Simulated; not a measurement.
# Eu2As2Cu2F2, r2SCAN: a self-consistent calculation at fixed positions

Program: an electronic-structure code (development build), plane waves with its own PAW datasets. The cell is a known structure type with other elements put in, at an estimated volume. It was generated, and needn't be a real material.

## Input

Lengths are in Å, energies in eV and positions fractional. Keys for the starting density, mixing and convergence are left out.

```yaml
crystal:
  lattice:
    - [4.14913871, 0.0, 0.0]
    - [0.0, 4.14913871, 0.0]
    - [0.0, 0.0, 9.14298966]
  atoms:
    - { symbol: Eu, position: [0.5, 0.0, 0.34531] }
    - { symbol: Eu, position: [0.0, 0.5, 0.65469] }
    - { symbol: As, position: [0.0, 0.5, 0.1684] }
    - { symbol: As, position: [0.5, 0.0, 0.8316] }
    - { symbol: Cu, position: [0.0, 0.0, 0.0] }
    - { symbol: Cu, position: [0.5, 0.5, 0.0] }
    - { symbol: F, position: [0.5, 0.5, 0.5] }
    - { symbol: F, position: [0.0, 0.0, 0.5] }
kpoints:
  mp_grid: { grid: [4, 4, 2], shift: [0.5, 0.5, 0.0] }
magnetization:
  spin_polarized: false
scf:
  occupations: { method: fermi_dirac }
  lower_state_search: standard
hamiltonian:
  pseudopotentials: { kind: paw }
  xc: r2scan
basis:
  ecutwfc: 500
```

## Result

- Free energy: -42166.0726 eV per cell, -5270.7591 eV per atom (its zero depends on the PAW datasets)
- Energy extrapolated to zero smearing: -42165.9105 eV per cell
- Valence electrons: 116
- k-points at the start of the run: 16 (the crystal's symmetry wasn't imposed)
- Spin: not polarised

Electrons near each atom are the smooth valence density's integral over a sphere (radii in Å: Eu 1.40, As 1.40, Cu 1.40, F 0.96). The spheres may overlap, only waves up to 11 Å⁻¹ are summed, and the values aren't ionic charges.

| Atom | Electrons |
|---|---|
| Eu 1 | 14.56 |
| Eu 2 | 14.56 |
| As 3 | 14.16 |
| As 4 | 14.16 |
| Cu 5 | 18.39 |
| Cu 6 | 18.39 |
| F 7 | 6.73 |
| F 8 | 6.73 |

Long-wave Fourier components of the smooth valence density, as its integral over the cell times exp(-iG·r), in electrons:

| h k l | d, Å | Re | Im |
|---|---|---|---|
| 0 0 1 | 9.143 | 19.6 | 0.00 |
| 0 0 2 | 4.572 | 23.8 | 0.00 |
| 0 1 1 | 3.778 | -0.01 | 1.30 |
| 0 1 -1 | 3.778 | 0.01 | -1.30 |
| 1 0 1 | 3.778 | 0.00 | -1.29 |
| 1 0 -1 | 3.778 | 0.00 | 1.31 |
| 0 1 2 | 3.072 | 0.01 | 35.7 |
| 0 1 -2 | 3.072 | -0.01 | -35.7 |
| 1 0 2 | 3.072 | 0.00 | -35.7 |
| 1 0 -2 | 3.072 | 0.00 | 35.7 |
| 0 0 3 | 3.048 | 17.0 | 0.00 |
| 1 1 0 | 2.934 | 1.01 | 0.00 |
| 1 -1 0 | 2.934 | 1.01 | 0.00 |
| 1 1 1 | 2.794 | 18.4 | -0.01 |

This state isn't known to be the ground state.
